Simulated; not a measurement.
# Ir2LiS6Ag3, a composed functional: a self-consistent calculation at fixed positions

Program: an electronic-structure code (development build), plane waves with its own PAW datasets. The cell is a known structure type with other elements put in, at an estimated volume. It was generated, and needn't be a real material.

## Input

Lengths are in Å, energies in eV and positions fractional. Keys for the starting density, mixing and convergence are left out.

```yaml
crystal:
  lattice:
    - [3.09406261, 5.35513356, 0.0]
    - [3.09406261, -5.35513356, 0.0]
    - [2.10639956, 0.0, -7.31456488]
  atoms:
    - { symbol: Ir, position: [0.3339, 0.6661, 0.0] }
    - { symbol: Ir, position: [0.6661, 0.3339, 0.0] }
    - { symbol: Li, position: [0.0, 0.0, 0.0] }
    - { symbol: S, position: [0.405, 0.405, 0.81] }
    - { symbol: S, position: [0.595, 0.595, 0.19] }
    - { symbol: S, position: [0.727, 0.063, 0.834] }
    - { symbol: S, position: [0.937, 0.273, 0.166] }
    - { symbol: S, position: [0.273, 0.937, 0.166] }
    - { symbol: S, position: [0.063, 0.727, 0.834] }
    - { symbol: Ag, position: [0.832, 0.168, 0.5] }
    - { symbol: Ag, position: [0.168, 0.832, 0.5] }
    - { symbol: Ag, position: [0.5, 0.5, 0.5] }
kpoints:
  mp_grid: { grid: [4, 4, 3], shift: [0.5, 0.5, 0.0] }
magnetization:
  spin_polarized: false
scf:
  occupations: { method: fermi_dirac }
  lower_state_search: "off"
hamiltonian:
  pseudopotentials: { kind: paw }
  xc: { exchange: r2scan, correlation: pbesol }
basis:
  ecutwfc: 500
```

## Result

- Free energy: -52422.3965 eV per cell, -4368.5330 eV per atom (its zero depends on the PAW datasets)
- Energy extrapolated to zero smearing: -52422.2475 eV per cell
- Valence electrons: 130
- k-points at the start of the run: 16
- Spin: not polarised

Electrons near each atom are the smooth valence density's integral over a sphere (radii in Å: Ir 1.40, Li 1.40, S 1.32, Ag 1.40). The spheres may overlap, only waves up to 11 Å⁻¹ are summed, and the values aren't ionic charges.

| Atom | Electrons |
|---|---|
| Ir 1 | 16.02 |
| Ir 2 | 16.02 |
| Li 3 | 3.17 |
| S 4 | 5.47 |
| S 5 | 5.47 |
| S 6 | 5.46 |
| S 7 | 5.46 |
| S 8 | 5.46 |
| S 9 | 5.46 |
| Ag 10 | 17.98 |
| Ag 11 | 17.98 |
| Ag 12 | 18.18 |

Long-wave Fourier components of the smooth valence density, as its integral over the cell times exp(-iG·r), in electrons:

| h k l | d, Å | Re | Im |
|---|---|---|---|
| 0 0 1 | 7.315 | -4.87 | 0.00 |
| 1 -1 0 | 5.355 | -12.2 | 0.00 |
| 0 1 0 | 5.199 | -12.3 | 0.00 |
| 1 0 0 | 5.199 | -12.3 | 0.00 |
| 0 1 1 | 4.824 | -10.2 | 0.00 |
| 1 0 1 | 4.824 | -10.2 | 0.00 |
| 1 -1 1 | 4.321 | -11.1 | 0.00 |
| 1 -1 -1 | 4.321 | -11.1 | 0.00 |
| 0 1 -1 | 3.823 | -9.03 | 0.00 |
| 1 0 -1 | 3.823 | -9.03 | 0.00 |
| 0 0 2 | 3.657 | 56.1 | 0.00 |
| 0 1 2 | 3.404 | -8.73 | 0.00 |
| 1 0 2 | 3.404 | -8.73 | 0.00 |
| 1 1 1 | 3.066 | -28.0 | 0.00 |

This state isn't known to be the ground state.
